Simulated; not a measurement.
# S5In2Zn3Pd, a composed functional: a self-consistent calculation at fixed positions

Program: an electronic-structure code (development build), plane waves with its own PAW datasets. The cell is a crystal's, with a point defect. It was generated, and needn't be a real material.

## Input

Lengths are in Å, energies in eV and positions fractional. Keys for the starting density, mixing and convergence are left out.

```yaml
crystal:
  lattice:
    - [3.6675, 0.013038, -0.140988]
    - [-1.822459, 3.332531, 0.126588]
    - [-0.688548, 0.316328, 18.014195]
  atoms:
    - { symbol: S, position: [0.972564, 0.995326, 0.352662] }
    - { symbol: In, position: [0.338263, 0.67452, 0.055341] }
    - { symbol: In, position: [0.628899, 0.315791, 0.414958] }
    - { symbol: S, position: [0.316382, 0.64098, 0.174122] }
    - { symbol: Zn, position: [0.99375, 0.990995, 0.801794] }
    - { symbol: S, position: [0.982697, 0.989949, 0.999826] }
    - { symbol: Zn, position: [0.296502, 0.606201, 0.627419] }
    - { symbol: S, position: [0.981056, 0.01081, 0.671178] }
    - { symbol: S, position: [0.326614, 0.640949, 0.840463] }
    - { symbol: Pd, position: [0.324051, 0.630673, 0.490026] }
    - { symbol: Zn, position: [0.011523, 0.020211, 0.220318] }
kpoints:
  mp_grid: { grid: [6, 5, 1], shift: [0.5, 0.5, 0.5] }
magnetization:
  spin_polarized: false
scf:
  occupations: { method: fermi_dirac, width: 0.0265 }
  lower_state_search: "off"
hamiltonian:
  pseudopotentials: { kind: paw }
  xc: { exchange: pbe, correlation: pbe }
basis:
  ecutwfc: 420
```

## Result

- Free energy: -32638.2698 eV per cell, -2967.1154 eV per atom (its zero depends on the PAW datasets)
- Energy extrapolated to zero smearing: -32638.2681 eV per cell
- Valence electrons: 110
- k-points at the start of the run: 15
- Spin: not polarised

Electrons near each atom are the smooth valence density's integral over a sphere (radii in Å: S 1.32, In 1.40, Zn 1.40, Pd 1.40). The spheres may overlap, only waves up to 11 Å⁻¹ are summed, and the values aren't ionic charges.

| Atom | Electrons |
|---|---|
| S 1 | 5.53 |
| In 2 | 12.00 |
| In 3 | 11.87 |
| S 4 | 5.72 |
| Zn 5 | 11.59 |
| S 6 | 5.48 |
| Zn 7 | 11.52 |
| S 8 | 5.50 |
| S 9 | 5.44 |
| Pd 10 | 17.39 |
| Zn 11 | 11.48 |

Long-wave Fourier components of the smooth valence density, as its integral over the cell times exp(-iG·r), in electrons:

| h k l | d, Å | Re | Im |
|---|---|---|---|
| 0 0 1 | 17.966 | -13.6 | -3.54 |
| 0 0 2 | 8.983 | 7.41 | -2.29 |
| 0 0 3 | 5.989 | -12.0 | -13.9 |
| 0 0 4 | 4.492 | 5.53 | 2.38 |
| 0 0 5 | 3.593 | 21.0 | -29.7 |
| 0 1 0 | 3.337 | 0.43 | 18.8 |
| 0 1 1 | 3.302 | 9.05 | 1.50 |
| 0 1 -1 | 3.261 | 20.7 | 4.34 |
| 1 0 0 | 3.221 | 5.94 | -24.8 |
| 1 0 -1 | 3.199 | 6.05 | -0.01 |
| 1 -1 0 | 3.197 | 8.98 | 25.8 |
| 1 -1 -1 | 3.194 | 14.2 | -3.02 |
| 0 1 2 | 3.165 | -11.0 | 16.7 |
| 1 0 1 | 3.143 | 15.6 | 5.14 |

This state isn't known to be the ground state.
